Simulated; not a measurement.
# Sb4Al2Hg, a composed functional: a self-consistent calculation at fixed positions

Program: an electronic-structure code (development build), plane waves with its own PAW datasets. The cell is a known structure type with other elements put in, at an estimated volume, with no exact symmetry. It was generated, and needn't be a real material.

## Input

Lengths are in Å, energies in eV and positions fractional. Keys for the starting density, mixing and convergence are left out.

```yaml
crystal:
  lattice:
    - [0.04370702, 5.86388302, 0.01389101]
    - [5.82833684, 0.04370702, 0.04677391]
    - [2.89256046, 2.9408882, -5.46372498]
  atoms:
    - { symbol: Sb, position: [0.3995, 0.385706, 0.738249] }
    - { symbol: Sb, position: [0.564154, 0.136307, 0.263257] }
    - { symbol: Sb, position: [0.870755, 0.866389, 0.734431] }
    - { symbol: Sb, position: [0.151295, 0.621208, 0.257345] }
    - { symbol: Al, position: [0.72693, 0.228512, 0.512987] }
    - { symbol: Al, position: [0.531637, 0.48569, 0.991006] }
    - { symbol: Hg, position: [0.958578, 0.974362, 0.024823] }
kpoints:
  mp_grid: { grid: [4, 4, 4], shift: [0.0, 0.0, 0.0] }
magnetization:
  spin_polarized: false
scf:
  occupations: { method: fermi_dirac }
  lower_state_search: "off"
hamiltonian:
  pseudopotentials: { kind: paw }
  xc: { exchange: r2scan, correlation: pbe }
basis:
  ecutwfc: 500
```

## Result

- Free energy: -40897.1796 eV per cell, -5842.4542 eV per atom (its zero depends on the PAW datasets)
- Energy extrapolated to zero smearing: -40897.1202 eV per cell
- Valence electrons: 86
- k-points at the start of the run: 36
- Spin: not polarised

Electrons near each atom are the smooth valence density's integral over a sphere (radii in Å: Sb 1.40, Al 1.40, Hg 1.40). The spheres may overlap, only waves up to 11 Å⁻¹ are summed, and the values aren't ionic charges.

| Atom | Electrons |
|---|---|
| Sb 1 | 13.30 |
| Sb 2 | 13.45 |
| Sb 3 | 13.35 |
| Sb 4 | 13.15 |
| Al 5 | 2.51 |
| Al 6 | 2.84 |
| Hg 7 | 18.84 |

Long-wave Fourier components of the smooth valence density, as its integral over the cell times exp(-iG·r), in electrons:

| h k l | d, Å | Re | Im |
|---|---|---|---|
| 0 0 1 | 5.494 | 13.2 | -2.43 |
| 1 0 0 | 5.183 | 8.66 | 2.86 |
| 0 1 0 | 5.182 | 13.2 | 1.06 |
| 1 0 1 | 5.163 | 8.87 | 2.69 |
| 0 1 1 | 5.114 | 12.8 | 1.36 |
| 1 1 1 | 4.164 | 14.7 | 3.82 |
| 1 -1 0 | 4.103 | 16.4 | -2.89 |
| 1 1 0 | 3.342 | 13.6 | 43.5 |
| 1 -1 1 | 3.300 | 13.1 | 36.3 |
| 1 1 2 | 3.296 | 15.9 | -36.0 |
| 1 -1 -1 | 3.275 | 15.2 | -33.2 |
| 0 1 -1 | 3.123 | 12.5 | 4.83 |
| 1 0 -1 | 3.112 | 16.8 | 2.57 |
| 1 0 2 | 3.100 | 17.0 | 1.63 |

This state isn't known to be the ground state.
